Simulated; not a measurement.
# HSnGaCa, r2SCAN0: a self-consistent calculation at fixed positions

Program: an electronic-structure code (development build), plane waves with its own PAW datasets. The cell is strained, with displaced atoms. It was generated, and needn't be a real material.

## Input

Lengths are in Å, energies in eV and positions fractional. Keys for the starting density, mixing and convergence are left out.

```yaml
crystal:
  lattice:
    - [2.369883, 3.761349, -0.000182]
    - [-2.231406, 3.681399, 0.02719]
    - [-0.031009, 0.017665, 4.927]
  atoms:
    - { symbol: H, position: [0.669795, 0.660833, 0.963626] }
    - { symbol: Sn, position: [0.326923, 0.331576, 0.446895] }
    - { symbol: Ga, position: [0.664637, 0.667075, 0.62132] }
    - { symbol: Ca, position: [0.001159, 0.9991, 0.004105] }
kpoints:
  mp_grid: { grid: [3, 3, 2], shift: [0, 0, 0] }
magnetization:
  spin_polarized: false
scf:
  occupations: { method: fermi_dirac }
hamiltonian:
  pseudopotentials: { kind: paw }
  xc: r2scan0
basis:
  ecutwfc: 500
```

## Result

The hybrid ran on the mesh above. Its free energy and density were then corrected to a 5×5×4 mesh, by adding the change that an r2SCAN run showed between the two meshes.

- Free energy: -11666.8382 eV per cell, -2916.7095 eV per atom (its zero depends on the PAW datasets)
- Valence electrons: 38
- k-points at the start of the run: 10
- Spin: not polarised

Electrons near each atom are the smooth valence density's integral over a sphere (radii in Å: H 0.66, Sn 1.40, Ga 1.40, Ca 1.40). The spheres may overlap, only waves up to 11 Å⁻¹ are summed, and the values aren't ionic charges.

| Atom | Electrons |
|---|---|
| H 1 | 0.67 |
| Sn 2 | 12.39 |
| Ga 3 | 12.17 |
| Ca 4 | 8.30 |

Long-wave Fourier components of the smooth valence density, as its integral over the cell times exp(-iG·r), in electrons:

| h k l | d, Å | Re | Im |
|---|---|---|---|
| 0 0 1 | 4.927 | -10.2 | 4.02 |
| 1 0 0 | 3.976 | -3.70 | 0.63 |
| 0 1 0 | 3.850 | -3.84 | 0.96 |
| 1 1 0 | 3.720 | -4.19 | -1.37 |
| 1 0 -1 | 3.104 | 20.6 | 4.04 |
| 1 0 1 | 3.084 | 4.30 | -0.36 |
| 0 1 1 | 3.055 | 4.34 | -0.34 |
| 0 1 -1 | 3.013 | 20.2 | 3.64 |
| 1 1 1 | 2.979 | 20.3 | -3.12 |
| 1 1 -1 | 2.958 | 4.64 | 0.52 |
| 0 0 2 | 2.463 | 10.8 | -3.95 |
| 1 -1 0 | 2.299 | 18.7 | 0.21 |
| 2 1 0 | 2.216 | 18.0 | 0.68 |
| 1 2 0 | 2.151 | 17.4 | 0.45 |

This state isn't known to be the ground state.
